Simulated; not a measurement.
# Mn2Y4, a composed functional: a self-consistent calculation at fixed positions

Program: an electronic-structure code (development build), plane waves with its own PAW datasets. The cell is a known structure type with other elements put in, then strained and with its atoms displaced. It was generated, and needn't be a real material.

## Input

Lengths are in Å, energies in eV and positions fractional. Keys for the starting density, mixing and convergence are left out.

```yaml
crystal:
  lattice:
    - [0.011086, -0.006951, 5.604779]
    - [3.375788, -3.403507, 2.813489]
    - [3.422851, 3.461655, -2.799845]
  atoms:
    - { symbol: Mn, position: [0.288577, 0.983071, 0.989307] }
    - { symbol: Mn, position: [0.770111, 0.038365, 0.00857] }
    - { symbol: "Y", position: [0.634594, 0.488593, 0.831856] }
    - { symbol: "Y", position: [0.168475, 0.153461, 0.497799] }
    - { symbol: "Y", position: [0.322931, 0.533251, 0.217981] }
    - { symbol: "Y", position: [0.837457, 0.824042, 0.47932] }
kpoints:
  mp_grid: { grid: [4, 4, 4], shift: [0.0, 0.0, 0.5] }
magnetization:
  spin_polarized: false
scf:
  occupations: { method: gaussian, width: 0.0321 }
  lower_state_search: "off"
hamiltonian:
  pseudopotentials: { kind: paw }
  xc: { exchange: r2scan, correlation: pbe }
basis:
  ecutwfc: 500
```

## Result

- Free energy: -23239.2307 eV per cell, -3873.2051 eV per atom (its zero depends on the PAW datasets)
- Energy extrapolated to zero smearing: -23239.2289 eV per cell
- Valence electrons: 74
- k-points at the start of the run: 32
- Spin: not polarised

Electrons near each atom are the smooth valence density's integral over a sphere (radii in Å: Mn 1.40, Y 1.40). The spheres may overlap, only waves up to 11 Å⁻¹ are summed, and the values aren't ionic charges.

| Atom | Electrons |
|---|---|
| Mn 1 | 14.52 |
| Mn 2 | 14.58 |
| Y 3 | 9.12 |
| Y 4 | 9.06 |
| Y 5 | 9.02 |
| Y 6 | 9.02 |

Long-wave Fourier components of the smooth valence density, as its integral over the cell times exp(-iG·r), in electrons:

| h k l | d, Å | Re | Im |
|---|---|---|---|
| 0 0 1 | 4.869 | 15.6 | -1.86 |
| 0 1 0 | 4.787 | 17.8 | -0.07 |
| 1 1 -1 | 4.345 | 1.07 | -2.00 |
| 1 0 0 | 4.334 | -2.15 | -0.98 |
| 1 1 0 | 4.333 | 5.61 | -0.45 |
| 1 0 -1 | 4.316 | -2.88 | 3.81 |
| 0 1 -1 | 3.429 | 9.87 | -2.10 |
| 0 1 1 | 3.399 | 13.8 | -1.56 |
| 2 1 -1 | 2.802 | 0.60 | 11.5 |
| 1 1 -2 | 2.701 | -12.1 | -2.92 |
| 1 0 1 | 2.700 | -13.1 | 0.04 |
| 1 1 1 | 2.693 | 16.7 | -1.07 |
| 1 0 -2 | 2.687 | 10.0 | 3.52 |
| 1 2 -1 | 2.677 | 16.2 | -0.45 |

This state isn't known to be the ground state.
